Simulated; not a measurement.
# TiCoSn, PBE: a self-consistent calculation at fixed positions

Program: an electronic-structure code (development build), plane waves with its own PAW datasets. The cell matches entry 1540334 of the Crystallography Open Database, at 1.028 times its volume per atom.

## Input

Lengths are in Å, energies in eV and positions fractional. Keys for the starting density, mixing and convergence are left out.

```yaml
crystal:
  lattice:
    - [0.0, 3.032136, 3.032136]
    - [3.032136, 0.0, 3.032136]
    - [3.032136, 3.032136, 0.0]
  atoms:
    - { symbol: Ti, position: [0.25, 0.25, 0.25] }
    - { symbol: Co, position: [0.0, 0.0, 0.0] }
    - { symbol: Sn, position: [0.5, 0.5, 0.5] }
kpoints:
  mp_grid: { grid: [5, 5, 5], shift: [0.0, 0.0, 0.0] }
magnetization:
  spin_polarized: false
scf:
  occupations: { method: fermi_dirac }
  lower_state_search: "off"
hamiltonian:
  pseudopotentials: { kind: paw }
  xc: pbe
basis:
  ecutwfc: 420
```

## Result

- Free energy: -13649.1188 eV per cell, -4549.7063 eV per atom (its zero depends on the PAW datasets)
- Energy extrapolated to zero smearing: -13649.0693 eV per cell
- Valence electrons: 43
- k-points at the start of the run: 10
- Spin: not polarised

Electrons near each atom are the smooth valence density's integral over a sphere (radii in Å: Ti 1.40, Co 1.39, Sn 1.40). The spheres may overlap, only waves up to 11 Å⁻¹ are summed, and the values aren't ionic charges.

| Atom | Electrons |
|---|---|
| Ti 1 | 11.18 |
| Co 2 | 16.49 |
| Sn 3 | 12.49 |

Long-wave Fourier components of the smooth valence density, as its integral over the cell times exp(-iG·r), in electrons:

| h k l | d, Å | Re | Im |
|---|---|---|---|
| 0 1 0 | 3.501 | 4.33 | -8.11 |
| 1 0 0 | 3.501 | 4.33 | -8.11 |
| 1 1 1 | 3.501 | 4.33 | 8.11 |
| 0 0 1 | 3.501 | 4.33 | -8.11 |
| 0 1 1 | 3.032 | 13.5 | 0.00 |
| 1 0 1 | 3.032 | 13.5 | 0.00 |
| 1 1 0 | 3.032 | 13.5 | 0.00 |
| 0 1 -1 | 2.144 | 21.1 | 0.00 |
| 1 0 -1 | 2.144 | 21.1 | 0.00 |
| 1 1 2 | 2.144 | 21.1 | 0.00 |
| 1 2 1 | 2.144 | 21.1 | 0.00 |
| 1 -1 0 | 2.144 | 21.1 | 0.00 |
| 2 1 1 | 2.144 | 21.1 | 0.00 |
| 2 2 1 | 1.828 | 4.22 | -4.21 |

This state isn't known to be the ground state.
